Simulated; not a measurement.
# BaGd2CoO5, PBE: a self-consistent calculation at fixed positions

Program: an electronic-structure code (development build), plane waves with its own PAW datasets. The cell is strained, with displaced atoms. It was generated, and needn't be a real material.

## Input

Lengths are in Å, energies in eV and positions fractional. Keys for the starting density, mixing and convergence are left out.

```yaml
crystal:
  lattice:
    - [0.076566, 5.893212, 0.040292]
    - [3.767705, 0.049258, 0.012722]
    - [1.902529, 2.931287, -5.820271]
  atoms:
    - { symbol: Ba, position: [0.99886, 0.992991, 0.006655] }
    - { symbol: Gd, position: [0.707587, 0.199818, 0.591841] }
    - { symbol: Gd, position: [0.296787, 0.799794, 0.39972] }
    - { symbol: Co, position: [0.50237, 0.514314, 0.992961] }
    - { symbol: O, position: [0.495394, 0.99321, 0.997199] }
    - { symbol: O, position: [0.108904, 0.352615, 0.299186] }
    - { symbol: O, position: [0.586572, 0.350503, 0.300374] }
    - { symbol: O, position: [0.883777, 0.647887, 0.707438] }
    - { symbol: O, position: [0.405837, 0.647201, 0.702216] }
kpoints:
  mp_grid: { grid: [4, 5, 3], shift: [0.5, 0.5, 0.0] }
magnetization:
  spin_polarized: false
scf:
  occupations: { method: fermi_dirac }
  lower_state_search: "off"
hamiltonian:
  pseudopotentials: { kind: paw }
  xc: pbe
basis:
  ecutwfc: 420
```

## Result

- Free energy: -32573.2433 eV per cell, -3619.2493 eV per atom (its zero depends on the PAW datasets)
- Energy extrapolated to zero smearing: -32572.4104 eV per cell
- Valence electrons: 93
- k-points at the start of the run: 30
- Spin: not polarised

Electrons near each atom are the smooth valence density's integral over a sphere (radii in Å: Ba 1.40, Gd 1.40, Co 1.39, O 0.95). The spheres may overlap, only waves up to 11 Å⁻¹ are summed, and the values aren't ionic charges.

| Atom | Electrons |
|---|---|
| Ba 1 | 7.34 |
| Gd 2 | 15.96 |
| Gd 3 | 15.95 |
| Co 4 | 17.01 |
| O 5 | 5.74 |
| O 6 | 5.62 |
| O 7 | 5.61 |
| O 8 | 5.61 |
| O 9 | 5.61 |

Long-wave Fourier components of the smooth valence density, as its integral over the cell times exp(-iG·r), in electrons:

| h k l | d, Å | Re | Im |
|---|---|---|---|
| 0 0 1 | 5.846 | -3.32 | -0.08 |
| 1 0 0 | 5.290 | -23.0 | 0.19 |
| 1 0 1 | 5.233 | -24.0 | -0.94 |
| 0 1 0 | 3.592 | -8.51 | 1.60 |
| 0 1 1 | 3.579 | -8.97 | 1.26 |
| 1 0 -1 | 3.271 | 5.15 | 0.30 |
| 1 0 2 | 3.231 | 5.08 | -0.76 |
| 1 1 1 | 3.212 | -9.13 | -1.47 |
| 1 -1 0 | 3.137 | -8.89 | 1.23 |
| 2 0 1 | 2.946 | 23.0 | -0.17 |
| 0 0 2 | 2.923 | 12.6 | 1.79 |
| 1 1 0 | 2.830 | 27.1 | -1.57 |
| 1 1 2 | 2.800 | 26.8 | -0.39 |
| 1 -1 -1 | 2.766 | 26.8 | -0.35 |

This state isn't known to be the ground state.
